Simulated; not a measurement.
# SiS4TeLi2, PBE: a self-consistent calculation at fixed positions

Program: an electronic-structure code (development build), plane waves with its own PAW datasets. The cell is a known structure type with other elements put in, at an estimated volume. It was generated, and needn't be a real material.

## Input

Lengths are in Å, energies in eV and positions fractional. Keys for the starting density, mixing and convergence are left out.

```yaml
crystal:
  lattice:
    - [-3.255174, 3.255174, 3.85675]
    - [3.255174, -3.255174, 3.85675]
    - [3.255174, 3.255174, -3.85675]
  atoms:
    - { symbol: Si, position: [0.5, 0.5, 0.0] }
    - { symbol: S, position: [0.14205, 0.53335, 0.0] }
    - { symbol: S, position: [0.46665, 0.46665, 0.6087] }
    - { symbol: S, position: [0.53335, 0.14205, 0.0] }
    - { symbol: S, position: [0.85795, 0.85795, 0.3913] }
    - { symbol: Te, position: [0.0, 0.0, 0.0] }
    - { symbol: Li, position: [0.75, 0.25, 0.5] }
    - { symbol: Li, position: [0.25, 0.75, 0.5] }
kpoints:
  mp_grid: { grid: [4, 4, 4], shift: [0.0, 0.0, 0.0] }
magnetization:
  spin_polarized: false
scf:
  occupations: { method: fermi_dirac }
  lower_state_search: "off"
hamiltonian:
  pseudopotentials: { kind: paw }
  xc: pbe
basis:
  ecutwfc: 420
```

## Result

- Free energy: -11638.4886 eV per cell, -1454.8111 eV per atom (its zero depends on the PAW datasets)
- Energy extrapolated to zero smearing: -11638.4587 eV per cell
- Valence electrons: 50
- k-points at the start of the run: 13
- Spin: not polarised

Electrons near each atom are the smooth valence density's integral over a sphere (radii in Å: Si 1.40, S 1.32, Te 1.40, Li 1.40). The spheres may overlap, only waves up to 11 Å⁻¹ are summed, and the values aren't ionic charges.

| Atom | Electrons |
|---|---|
| Si 1 | 3.79 |
| S 2 | 5.33 |
| S 3 | 5.33 |
| S 4 | 5.33 |
| S 5 | 5.33 |
| Te 6 | 13.77 |
| Li 7 | 2.82 |
| Li 8 | 2.82 |

Long-wave Fourier components of the smooth valence density, as its integral over the cell times exp(-iG·r), in electrons:

| h k l | d, Å | Re | Im |
|---|---|---|---|
| 0 1 0 | 4.975 | 7.21 | 0.00 |
| 0 1 -1 | 4.975 | 7.21 | 0.00 |
| 1 0 0 | 4.975 | 7.21 | 0.00 |
| 1 0 -1 | 4.975 | 7.21 | 0.00 |
| 0 0 1 | 4.604 | 11.8 | 0.00 |
| 1 -1 0 | 4.604 | 11.8 | 0.00 |
| 1 1 -1 | 3.857 | 2.00 | 0.00 |
| 1 -1 1 | 3.255 | 5.69 | 0.00 |
| 1 -1 -1 | 3.255 | 5.69 | 0.00 |
| 0 2 -1 | 2.956 | 13.3 | -8.17 |
| 1 1 0 | 2.956 | 13.3 | 8.17 |
| 1 1 -2 | 2.956 | 13.3 | 8.17 |
| 2 0 -1 | 2.956 | 13.3 | -8.17 |
| 0 1 -2 | 2.724 | 9.02 | -4.54 |

This state isn't known to be the ground state.
